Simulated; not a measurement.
# Zn2Sb2Na2, PBE: a self-consistent calculation at fixed positions

Program: an electronic-structure code (development build), plane waves with its own PAW datasets. The cell is a crystal's, with a point defect. It was generated, and needn't be a real material.

## Input

Lengths are in Å, energies in eV and positions fractional. Keys for the starting density, mixing and convergence are left out.

```yaml
crystal:
  lattice:
    - [4.358945, -0.010198, 0.058655]
    - [-0.010198, 4.275077, 0.158288]
    - [0.098947, 0.267021, 7.361315]
  atoms:
    - { symbol: Zn, position: [0.749573, 0.229721, 0.466319] }
    - { symbol: Sb, position: [0.230844, 0.778433, 0.483631] }
    - { symbol: Na, position: [0.261418, 0.289047, 0.139626] }
    - { symbol: Na, position: [0.816933, 0.733314, 0.803842] }
    - { symbol: Zn, position: [0.182128, 0.313061, 0.724685] }
    - { symbol: Sb, position: [0.725278, 0.717149, 0.271654] }
kpoints:
  mp_grid: { grid: [4, 4, 3], shift: [0.5, 0.5, 0.5] }
magnetization:
  spin_polarized: false
scf:
  occupations: { method: fermi_dirac }
  lower_state_search: "off"
hamiltonian:
  pseudopotentials: { kind: paw }
  xc: pbe
basis:
  ecutwfc: 420
```

## Result

- Free energy: -22578.2546 eV per cell, -3763.0424 eV per atom (its zero depends on the PAW datasets)
- Energy extrapolated to zero smearing: -22578.2223 eV per cell
- Valence electrons: 72
- k-points at the start of the run: 24
- Spin: not polarised

Electrons near each atom are the smooth valence density's integral over a sphere (radii in Å: Zn 1.40, Sb 1.40, Na 1.40). The spheres may overlap, only waves up to 11 Å⁻¹ are summed, and the values aren't ionic charges.

| Atom | Electrons |
|---|---|
| Zn 1 | 11.41 |
| Sb 2 | 13.35 |
| Na 3 | 8.33 |
| Na 4 | 8.35 |
| Zn 5 | 11.23 |
| Sb 6 | 13.40 |

Long-wave Fourier components of the smooth valence density, as the integral over the cell of the density times exp(-iG·r), in electrons:

| h k l | d, Å | Re | Im |
|---|---|---|---|
| 0 0 1 | 7.344 | -19.8 | -4.57 |
| 1 0 0 | 4.358 | 6.26 | 0.23 |
| 0 1 0 | 4.266 | -5.45 | 3.24 |
| 0 1 1 | 3.812 | 2.32 | -4.56 |
| 1 0 1 | 3.793 | 7.01 | 7.25 |
| 1 0 -1 | 3.704 | -8.80 | -9.84 |
| 0 0 2 | 3.672 | -7.15 | 3.28 |
| 0 1 -1 | 3.577 | -8.90 | -1.81 |
| 1 -1 0 | 3.058 | 10.1 | 2.02 |
| 1 1 0 | 3.039 | -12.1 | 1.29 |
| 0 1 2 | 2.890 | -5.24 | -1.60 |
| 1 1 1 | 2.882 | -23.2 | -1.98 |
| 1 -1 -1 | 2.857 | 22.5 | 0.34 |
| 1 0 2 | 2.846 | -19.1 | -4.42 |

This state isn't known to be the ground state.
